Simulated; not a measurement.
# W3Ge4Li4, a composed functional: a self-consistent calculation at fixed positions

Program: an electronic-structure code (development build), plane waves with its own PAW datasets. The cell is a slab in vacuum. It was generated, and needn't be a real material.

## Input

Lengths are in Å, energies in eV and positions fractional. Keys for the starting density, mixing and convergence are left out.

```yaml
crystal:
  lattice:
    - [4.113612, 0.0, 0.0]
    - [2.247882, 7.463273, 0.0]
    - [0.0, 0.0, 15.760936]
  atoms:
    - { symbol: W, position: [0.998402, 0.972062, 0.037289], spin: 1.0 }
    - { symbol: W, position: [0.003084, 0.99527, 0.286852], spin: 1.0 }
    - { symbol: W, position: [0.219721, 0.579365, 0.20195], spin: 1.0 }
    - { symbol: Ge, position: [0.710093, 0.713078, 0.307201] }
    - { symbol: Ge, position: [0.651845, 0.825065, 0.176802] }
    - { symbol: Ge, position: [0.44137, 0.245535, 0.369545] }
    - { symbol: Ge, position: [0.882327, 0.30835, 0.118867] }
    - { symbol: Li, position: [0.394109, 0.315488, 0.043616] }
    - { symbol: Li, position: [0.378521, 0.229485, 0.196101] }
    - { symbol: Li, position: [0.728602, 0.632558, 0.048461] }
    - { symbol: Li, position: [0.90168, 0.421554, 0.299368] }
kpoints:
  mp_grid: { grid: [5, 3, 1], shift: [0.0, 0.5, 0.0] }
magnetization:
  spin_polarized: true
scf:
  occupations: { method: gaussian, width: 0.0313 }
hamiltonian:
  pseudopotentials: { kind: paw }
  xc: { exchange: r2scan, correlation: pbesol }
basis:
  ecutwfc: 500
```

## Result

- Free energy: -49270.3779 eV per cell, -4479.1253 eV per atom (its zero depends on the PAW datasets)
- Energy extrapolated to zero smearing: -49270.3775 eV per cell
- Valence electrons: 110
- k-points at the start of the run: 8
- Spin: collinear
- Total spin moment of the cell: about 7.2 μB

Electrons near each atom are the smooth valence density's integral over a sphere (radii in Å: W 1.40, Ge 1.40, Li 1.40). The spheres may overlap, only waves up to 11 Å⁻¹ are summed, and the values aren't ionic charges. The spin moments are the program's own, from other spheres that don't overlap.

| Atom | Electrons | Spin moment, μB |
|---|---|---|
| W 1 | 11.89 | 2.90 |
| W 2 | 11.90 | 1.70 |
| W 3 | 12.15 | 1.11 |
| Ge 4 | 13.16 | -0.05 |
| Ge 5 | 13.21 | -0.09 |
| Ge 6 | 12.60 | -0.15 |
| Ge 7 | 12.98 | -0.12 |
| Li 8 | 2.83 | -0.01 |
| Li 9 | 3.10 | -0.01 |
| Li 10 | 2.62 | -0.01 |
| Li 11 | 3.14 | -0.01 |

Long-wave Fourier components of the smooth valence density, as its integral over the cell times exp(-iG·r), in electrons:

| h k l | d, Å | Re | Im |
|---|---|---|---|
| 0 0 1 | 15.761 | 21.7 | -81.3 |
| 0 0 2 | 7.880 | -28.0 | -12.2 |
| 0 1 0 | 7.463 | 7.50 | 3.10 |
| 0 1 1 | 6.745 | 10.9 | 2.20 |
| 0 1 -1 | 6.745 | -3.14 | 4.57 |
| 0 1 2 | 5.419 | 10.2 | -12.0 |
| 0 1 -2 | 5.419 | 1.36 | -20.3 |
| 0 0 3 | 5.254 | 10.2 | -2.08 |
| 0 1 3 | 4.296 | -10.4 | -4.46 |
| 0 1 -3 | 4.296 | 35.9 | -3.59 |
| 1 1 0 | 3.991 | -3.99 | 4.01 |
| 0 0 4 | 3.940 | -6.17 | -13.9 |
| 1 0 0 | 3.939 | 7.69 | 14.5 |
| 1 1 1 | 3.869 | 12.9 | 0.94 |

This state isn't known to be the ground state.
